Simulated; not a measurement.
# Sc2Pd6O8, r2SCAN: a self-consistent calculation at fixed positions

Program: an electronic-structure code (development build), plane waves with its own PAW datasets. The cell is a known structure type with other elements put in, then strained and with its atoms displaced. It was generated, and needn't be a real material.

## Input

Lengths are in Å, energies in eV and positions fractional. Keys for the starting density, mixing and convergence are left out.

```yaml
crystal:
  lattice:
    - [5.635386, -0.054617, 0.109567]
    - [-0.054617, 5.809115, -0.106408]
    - [0.109567, -0.106408, 5.652614]
  atoms:
    - { symbol: Sc, position: [0.99256, 0.984177, 0.011767] }
    - { symbol: Sc, position: [0.509207, 0.482412, 0.489621] }
    - { symbol: Pd, position: [0.253767, 0.997364, 0.493631] }
    - { symbol: Pd, position: [0.503743, 0.771286, 0.998878] }
    - { symbol: Pd, position: [0.751558, 0.009502, 0.497327] }
    - { symbol: Pd, position: [0.489548, 0.241736, 0.00476] }
    - { symbol: Pd, position: [0.988755, 0.501195, 0.754933] }
    - { symbol: Pd, position: [0.991238, 0.501596, 0.252727] }
    - { symbol: O, position: [0.245857, 0.265634, 0.246927] }
    - { symbol: O, position: [0.227584, 0.75729, 0.740287] }
    - { symbol: O, position: [0.756474, 0.74859, 0.241834] }
    - { symbol: O, position: [0.757207, 0.240972, 0.757413] }
    - { symbol: O, position: [0.753456, 0.759913, 0.75972] }
    - { symbol: O, position: [0.758566, 0.246889, 0.237977] }
    - { symbol: O, position: [0.251033, 0.238635, 0.763021] }
    - { symbol: O, position: [0.247552, 0.746548, 0.249347] }
kpoints:
  mp_grid: { grid: [3, 3, 3], shift: [0.0, 0.5, 0.5] }
magnetization:
  spin_polarized: false
scf:
  occupations: { method: fermi_dirac }
  lower_state_search: "off"
hamiltonian:
  pseudopotentials: { kind: paw }
  xc: r2scan
basis:
  ecutwfc: 500
```

## Result

- Free energy: -50743.0631 eV per cell, -3171.4414 eV per atom (its zero depends on the PAW datasets)
- Energy extrapolated to zero smearing: -50742.9745 eV per cell
- Valence electrons: 178
- k-points at the start of the run: 14
- Spin: not polarised

Electrons near each atom are the smooth valence density's integral over a sphere (radii in Å: Sc 1.40, Pd 1.40, O 0.95). The spheres may overlap, only waves up to 11 Å⁻¹ are summed, and the values aren't ionic charges.

| Atom | Electrons |
|---|---|
| Sc 1 | 9.34 |
| Sc 2 | 9.20 |
| Pd 3 | 17.70 |
| Pd 4 | 17.78 |
| Pd 5 | 17.69 |
| Pd 6 | 17.92 |
| Pd 7 | 17.71 |
| Pd 8 | 17.88 |
| O 9 | 5.76 |
| O 10 | 5.70 |
| O 11 | 5.75 |
| O 12 | 5.76 |
| O 13 | 5.75 |
| O 14 | 5.75 |
| O 15 | 5.71 |
| O 16 | 5.76 |

Long-wave Fourier components of the smooth valence density, as its integral over the cell times exp(-iG·r), in electrons:

| h k l | d, Å | Re | Im |
|---|---|---|---|
| 0 1 0 | 5.805 | 3.65 | -0.57 |
| 0 0 1 | 5.647 | 1.76 | -2.48 |
| 1 0 0 | 5.631 | 1.67 | 2.27 |
| 0 1 -1 | 4.124 | -9.97 | 0.42 |
| 1 -1 0 | 4.079 | -15.3 | -3.61 |
| 1 0 1 | 4.066 | -12.9 | 0.91 |
| 1 1 0 | 4.006 | -15.7 | 1.24 |
| 0 1 1 | 3.976 | -10.8 | 2.15 |
| 1 0 -1 | 3.913 | -11.6 | -0.30 |
| 1 -1 1 | 3.394 | 1.16 | -0.03 |
| 1 1 1 | 3.271 | -4.62 | -0.23 |
| 1 1 -1 | 3.264 | -5.43 | 1.53 |
| 1 -1 -1 | 3.226 | -0.06 | 1.56 |
| 0 2 0 | 2.903 | 0.73 | 3.22 |

This state isn't known to be the ground state.
